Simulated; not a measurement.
# Ta4Te4Se4Hf, a composed functional: a self-consistent calculation at fixed positions

Program: an electronic-structure code (development build), plane waves with its own PAW datasets. The cell is a known structure type with other elements put in, at an estimated volume. It was generated, and needn't be a real material.

## Input

Lengths are in Å, energies in eV and positions fractional. Keys for the starting density, mixing and convergence are left out.

```yaml
crystal:
  lattice:
    - [0.0, 5.46882, 5.46882]
    - [5.46882, 0.0, 5.46882]
    - [5.46882, 5.46882, 0.0]
  atoms:
    - { symbol: Ta, position: [0.5985, 0.5985, 0.5985] }
    - { symbol: Ta, position: [0.2045, 0.5985, 0.5985] }
    - { symbol: Ta, position: [0.5985, 0.5985, 0.2045] }
    - { symbol: Ta, position: [0.5985, 0.2045, 0.5985] }
    - { symbol: Te, position: [0.86367, 0.86367, 0.86367] }
    - { symbol: Te, position: [0.40899, 0.86367, 0.86367] }
    - { symbol: Te, position: [0.86367, 0.86367, 0.40899] }
    - { symbol: Te, position: [0.86367, 0.40899, 0.86367] }
    - { symbol: Se, position: [0.36673, 0.36673, 0.36673] }
    - { symbol: Se, position: [0.89981, 0.36673, 0.36673] }
    - { symbol: Se, position: [0.36673, 0.36673, 0.89981] }
    - { symbol: Se, position: [0.36673, 0.89981, 0.36673] }
    - { symbol: Hf, position: [0.0, 0.0, 0.0] }
kpoints:
  mp_grid: { grid: [3, 3, 3], shift: [0.0, 0.0, 0.0] }
magnetization:
  spin_polarized: false
scf:
  occupations: { method: fermi_dirac }
  lower_state_search: "off"
hamiltonian:
  pseudopotentials: { kind: paw }
  xc:
    exchange: { pbe: { weight: 1.0, kappa: 1.07, mu: 0.1405 } }
    correlation: { pbe: { weight: 1.0, beta: 0.0646 } }
basis:
  ecutwfc: 420
```

## Result

- Free energy: -104264.3046 eV per cell, -8020.3311 eV per atom (its zero depends on the PAW datasets)
- Energy extrapolated to zero smearing: -104264.1360 eV per cell
- Valence electrons: 206
- k-points at the start of the run: 4
- Spin: not polarised

Electrons near each atom are the smooth valence density's integral over a sphere (radii in Å: Ta 1.40, Te 1.40, Se 1.40, Hf 1.40). The spheres may overlap, only waves up to 11 Å⁻¹ are summed, and the values aren't ionic charges.

| Atom | Electrons |
|---|---|
| Ta 1 | 11.21 |
| Ta 2 | 11.21 |
| Ta 3 | 11.21 |
| Ta 4 | 11.21 |
| Te 5 | 14.33 |
| Te 6 | 14.33 |
| Te 7 | 14.33 |
| Te 8 | 14.33 |
| Se 9 | 15.14 |
| Se 10 | 15.14 |
| Se 11 | 15.14 |
| Se 12 | 15.14 |
| Hf 13 | 24.28 |

Long-wave Fourier components of the smooth valence density, as its integral over the cell times exp(-iG·r), in electrons:

| h k l | d, Å | Re | Im |
|---|---|---|---|
| 0 0 1 | 6.315 | -2.10 | 8.70 |
| 0 1 0 | 6.315 | -2.10 | 8.70 |
| 1 0 0 | 6.315 | -2.10 | 8.70 |
| 1 1 1 | 6.315 | -2.10 | -8.70 |
| 0 1 1 | 5.469 | 22.7 | 0.00 |
| 1 0 1 | 5.469 | 22.7 | 0.00 |
| 1 1 0 | 5.469 | 22.7 | 0.00 |
| 0 1 -1 | 3.867 | 25.0 | 0.00 |
| 1 0 -1 | 3.867 | 25.0 | 0.00 |
| 1 1 2 | 3.867 | 25.0 | 0.00 |
| 1 2 1 | 3.867 | 25.0 | 0.00 |
| 1 -1 0 | 3.867 | 25.0 | 0.00 |
| 2 1 1 | 3.867 | 25.0 | 0.00 |
| 0 1 2 | 3.298 | 25.8 | 6.94 |

This state isn't known to be the ground state.
